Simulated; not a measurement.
# AgNa6S4, a composed functional: a self-consistent calculation at fixed positions

Program: an electronic-structure code (development build), plane waves with its own PAW datasets. The cell is a crystal's, with a point defect. It was generated, and needn't be a real material.

## Input

Lengths are in Å, energies in eV and positions fractional. Keys for the starting density, mixing and convergence are left out.

```yaml
crystal:
  lattice:
    - [-0.009469, -0.09136, 7.085751]
    - [6.313172, 0.252636, -0.00876]
    - [3.410412, 6.374822, -3.630593]
  atoms:
    - { symbol: Ag, position: [0.005229, 0.003391, 0.996932] }
    - { symbol: Na, position: [0.253581, 0.490483, 0.003579] }
    - { symbol: Na, position: [0.754463, 0.498822, 0.003148] }
    - { symbol: S, position: [0.129707, 0.145456, 0.263346] }
    - { symbol: S, position: [0.853926, 0.857195, 0.735592] }
    - { symbol: S, position: [0.366487, 0.386437, 0.735588] }
    - { symbol: S, position: [0.627399, 0.600271, 0.261007] }
    - { symbol: Na, position: [0.482652, 0.764472, 0.470162] }
    - { symbol: Na, position: [0.016857, 0.233439, 0.537866] }
    - { symbol: Na, position: [0.522623, 0.220831, 0.550663] }
    - { symbol: Na, position: [0.969812, 0.765167, 0.467496] }
kpoints:
  mp_grid: { grid: [3, 4, 3], shift: [0.5, 0.0, 0.5] }
magnetization:
  spin_polarized: false
scf:
  occupations: { method: fermi_dirac }
  lower_state_search: "off"
hamiltonian:
  pseudopotentials: { kind: paw }
  xc: { exchange: { slater: 0.28, rpw86: 0.72 }, correlation: lyp }
basis:
  ecutwfc: 420
```

## Result

- Free energy: -20087.4846 eV per cell, -1826.1350 eV per atom (its zero depends on the PAW datasets)
- Energy extrapolated to zero smearing: -20087.3703 eV per cell
- Valence electrons: 97
- k-points at the start of the run: 19
- Spin: not polarised

Electrons near each atom are the smooth valence density's integral over a sphere (radii in Å: Ag 1.40, Na 1.40, S 1.32). The spheres may overlap, only waves up to 11 Å⁻¹ are summed, and the values aren't ionic charges.

| Atom | Electrons |
|---|---|
| Ag 1 | 17.97 |
| Na 2 | 8.30 |
| Na 3 | 8.33 |
| S 4 | 5.29 |
| S 5 | 5.32 |
| S 6 | 5.17 |
| S 7 | 5.17 |
| Na 8 | 8.33 |
| Na 9 | 8.33 |
| Na 10 | 8.36 |
| Na 11 | 8.31 |

Long-wave Fourier components of the smooth valence density, as its integral over the cell times exp(-iG·r), in electrons:

| h k l | d, Å | Re | Im |
|---|---|---|---|
| 1 0 -1 | 6.218 | 17.3 | -0.75 |
| 0 0 1 | 6.186 | 0.09 | 1.26 |
| 1 0 0 | 6.079 | 16.5 | 0.58 |
| 0 1 1 | 5.803 | 3.09 | 0.12 |
| 0 1 0 | 5.439 | 2.79 | -1.16 |
| 1 -1 -1 | 4.709 | 15.4 | -0.61 |
| 1 1 0 | 4.704 | 13.4 | -0.92 |
| 1 -1 -2 | 3.895 | 0.40 | -0.77 |
| 1 1 1 | 3.823 | -0.24 | -1.16 |
| 1 1 -1 | 3.670 | 29.3 | -0.23 |
| 1 -1 0 | 3.615 | 28.2 | 0.45 |
| 1 0 -2 | 3.606 | 14.8 | -1.74 |
| 0 1 2 | 3.584 | -8.57 | 1.23 |
| 2 0 -1 | 3.542 | -14.8 | -1.78 |

This state isn't known to be the ground state.
